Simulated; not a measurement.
# Ge2Cu2Sr, a composed functional: a self-consistent calculation at fixed positions

Program: an electronic-structure code (development build), plane waves with its own PAW datasets. The cell is disordered. It was generated, and needn't be a real material.

## Input

Lengths are in Å, energies in eV and positions fractional. Keys for the starting density, mixing and convergence are left out.

```yaml
crystal:
  lattice:
    - [4.208235, 0.312588, -0.349611]
    - [-0.198574, 5.177342, -0.123014]
    - [-0.547676, 0.697209, 4.274093]
  atoms:
    - { symbol: Ge, position: [0.831386, 0.90782, 0.661247] }
    - { symbol: Ge, position: [0.295908, 0.089002, 0.508752] }
    - { symbol: Cu, position: [0.019176, 0.508638, 0.500336] }
    - { symbol: Cu, position: [0.926993, 0.246104, 0.005183] }
    - { symbol: Sr, position: [0.425578, 0.744144, 0.089404] }
kpoints:
  mp_grid: { grid: [4, 4, 4], shift: [0.0, 0.0, 0.0] }
magnetization:
  spin_polarized: false
scf:
  occupations: { method: fermi_dirac }
  lower_state_search: "off"
hamiltonian:
  pseudopotentials: { kind: paw }
  xc: { exchange: pbe, correlation: none }
basis:
  ecutwfc: 420
```

## Result

- Free energy: -25170.0489 eV per cell, -5034.0098 eV per atom (its zero depends on the PAW datasets)
- Energy extrapolated to zero smearing: -25170.0251 eV per cell
- Valence electrons: 76
- k-points at the start of the run: 36
- Spin: not polarised

Electrons near each atom are the smooth valence density's integral over a sphere (radii in Å: Ge 1.40, Cu 1.40, Sr 1.40). The spheres may overlap, only waves up to 11 Å⁻¹ are summed, and the values aren't ionic charges.

| Atom | Electrons |
|---|---|
| Ge 1 | 13.33 |
| Ge 2 | 13.29 |
| Cu 3 | 18.60 |
| Cu 4 | 18.49 |
| Sr 5 | 8.23 |

Long-wave Fourier components of the smooth valence density, as its integral over the cell times exp(-iG·r), in electrons:

| h k l | d, Å | Re | Im |
|---|---|---|---|
| 0 1 0 | 5.119 | 3.38 | -8.71 |
| 0 0 1 | 4.233 | -11.9 | 6.34 |
| 1 0 0 | 4.145 | 27.6 | 1.42 |
| 0 1 1 | 3.536 | 0.01 | -1.15 |
| 1 1 0 | 3.332 | -13.9 | -11.9 |
| 1 0 -1 | 3.313 | 2.98 | 5.53 |
| 1 -1 0 | 3.121 | -11.5 | 13.8 |
| 0 1 -1 | 3.044 | 4.55 | -16.6 |
| 1 -1 -1 | 2.868 | 0.38 | 13.7 |
| 1 1 -1 | 2.703 | 38.5 | -14.2 |
| 1 0 1 | 2.702 | -11.1 | 15.9 |
| 0 2 0 | 2.560 | 3.56 | -2.20 |
| 1 1 1 | 2.541 | 18.5 | -17.7 |
| 0 2 1 | 2.354 | -39.8 | 9.12 |

This state isn't known to be the ground state.
